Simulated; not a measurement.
# YbNi2Ge2, r2SCAN: a self-consistent calculation at fixed positions

Program: an electronic-structure code (development build), plane waves with its own PAW datasets. The cell is strained, with displaced atoms. It was generated, and needn't be a real material.

## Input

Lengths are in Å, energies in eV and positions fractional. Keys for the starting density, mixing and convergence are left out.

```yaml
crystal:
  lattice:
    - [-0.018436, 4.021422, 0.009331]
    - [3.992026, -0.018436, 0.02798]
    - [1.952763, 1.990144, -4.836043]
  atoms:
    - { symbol: Yb, position: [0.000582, 0.985195, 0.023839] }
    - { symbol: Ni, position: [0.733005, 0.24669, 0.491191] }
    - { symbol: Ni, position: [0.286893, 0.731059, 0.492413] }
    - { symbol: Ge, position: [0.386292, 0.441414, 0.216633] }
    - { symbol: Ge, position: [0.59463, 0.634664, 0.746969] }
kpoints:
  mp_grid: { grid: [5, 5, 4], shift: [0.5, 0.0, 0.5] }
magnetization:
  spin_polarized: false
scf:
  occupations: { method: fermi_dirac }
  lower_state_search: "off"
hamiltonian:
  pseudopotentials: { kind: paw }
  xc: r2scan
basis:
  ecutwfc: 500
```

## Result

- Free energy: -34104.4889 eV per cell, -6820.8978 eV per atom (its zero depends on the PAW datasets)
- Energy extrapolated to zero smearing: -34104.3921 eV per cell
- Valence electrons: 88
- k-points at the start of the run: 50
- Spin: not polarised

Electrons near each atom are the smooth valence density's integral over a sphere (radii in Å: Yb 1.40, Ni 1.38, Ge 1.40). The spheres may overlap, only waves up to 11 Å⁻¹ are summed, and the values aren't ionic charges.

| Atom | Electrons |
|---|---|
| Yb 1 | 22.08 |
| Ni 2 | 17.84 |
| Ni 3 | 18.06 |
| Ge 4 | 13.50 |
| Ge 5 | 13.53 |

Long-wave Fourier components of the smooth valence density, as the integral over the cell of the density times exp(-iG·r), in electrons:

| h k l | d, Å | Re | Im |
|---|---|---|---|
| 0 0 1 | 4.854 | -9.80 | -4.44 |
| 1 0 0 | 3.721 | -3.83 | -0.80 |
| 0 1 0 | 3.710 | -0.46 | 5.82 |
| 1 0 1 | 3.709 | 8.78 | -5.43 |
| 0 1 1 | 3.674 | 5.78 | 0.87 |
| 1 -1 0 | 2.846 | 8.00 | 7.48 |
| 1 1 1 | 2.820 | 7.75 | -3.70 |
| 0 1 -1 | 2.531 | 23.5 | 0.59 |
| 1 0 -1 | 2.527 | 27.8 | 1.17 |
| 1 0 2 | 2.515 | 20.6 | -1.27 |
| 0 1 2 | 2.497 | 25.2 | -3.29 |
| 1 -1 1 | 2.462 | 39.9 | -4.49 |
| 1 1 0 | 2.453 | 43.6 | 0.53 |
| 1 -1 -1 | 2.448 | 38.5 | -3.50 |

This state isn't known to be the ground state. Spin polarisation was switched off, and a magnetic state may lie much lower.
